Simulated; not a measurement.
# Y2Tl2O4, r2SCAN: a self-consistent calculation at fixed positions

Program: an electronic-structure code (development build), plane waves with its own PAW datasets. The cell is a known structure type with other elements put in, then strained and with its atoms displaced. It was generated, and needn't be a real material.

## Input

Lengths are in Å, energies in eV and positions fractional. Keys for the starting density, mixing and convergence are left out.

```yaml
crystal:
  lattice:
    - [3.611421, 0.019422, 0.032225]
    - [-1.78889, 3.172441, 0.064215]
    - [0.113985, 0.328081, 13.238591]
  atoms:
    - { symbol: "Y", position: [0.01672, 0.980708, 0.023016] }
    - { symbol: "Y", position: [0.987955, 0.976253, 0.509466] }
    - { symbol: Tl, position: [0.258534, 0.619379, 0.254995] }
    - { symbol: Tl, position: [0.476791, 0.194836, 0.764219] }
    - { symbol: O, position: [0.362057, 0.580323, 0.074174] }
    - { symbol: O, position: [0.523935, 0.300812, 0.572237] }
    - { symbol: O, position: [0.307043, 0.622923, 0.42488] }
    - { symbol: O, position: [0.670335, 0.423255, 0.923753] }
kpoints:
  mp_grid: { grid: [6, 6, 2], shift: [0.5, 0.0, 0.0] }
magnetization:
  spin_polarized: false
scf:
  occupations: { method: methfessel_paxton, width: 0.048 }
  lower_state_search: "off"
hamiltonian:
  pseudopotentials: { kind: paw }
  xc: r2scan
basis:
  ecutwfc: 500
```

## Result

- Free energy: -32918.1920 eV per cell, -4114.7740 eV per atom (its zero depends on the PAW datasets)
- Energy extrapolated to zero smearing: -32918.1919 eV per cell
- Valence electrons: 72
- k-points at the start of the run: 36
- Spin: not polarised

Electrons near each atom are the smooth valence density's integral over a sphere (radii in Å: Y 1.40, Tl 1.40, O 0.95). The spheres may overlap, only waves up to 11 Å⁻¹ are summed, and the values aren't ionic charges.

| Atom | Electrons |
|---|---|
| Y 1 | 9.04 |
| Y 2 | 9.16 |
| Tl 3 | 11.23 |
| Tl 4 | 11.21 |
| O 5 | 5.77 |
| O 6 | 5.77 |
| O 7 | 5.67 |
| O 8 | 5.63 |

Long-wave Fourier components of the smooth valence density, as its integral over the cell times exp(-iG·r), in electrons:

| h k l | d, Å | Re | Im |
|---|---|---|---|
| 0 0 1 | 13.225 | 0.56 | -0.94 |
| 0 0 2 | 6.612 | 9.37 | -0.69 |
| 0 0 3 | 4.408 | -2.52 | -1.45 |
| 0 0 4 | 3.306 | 19.6 | -8.26 |
| 0 1 0 | 3.179 | -5.10 | -1.47 |
| 1 0 0 | 3.153 | -8.28 | -11.8 |
| 0 1 1 | 3.127 | 14.5 | 8.50 |
| 1 -1 0 | 3.126 | 4.62 | -3.70 |
| 1 0 1 | 3.095 | -11.7 | -5.30 |
| 0 1 -1 | 3.057 | -19.6 | -7.63 |
| 1 -1 -1 | 3.049 | -18.6 | -4.73 |
| 1 0 -1 | 3.040 | 12.0 | 10.8 |
| 1 -1 1 | 3.036 | 21.9 | 2.27 |
| 0 1 2 | 2.923 | 3.62 | -1.22 |

This state isn't known to be the ground state.
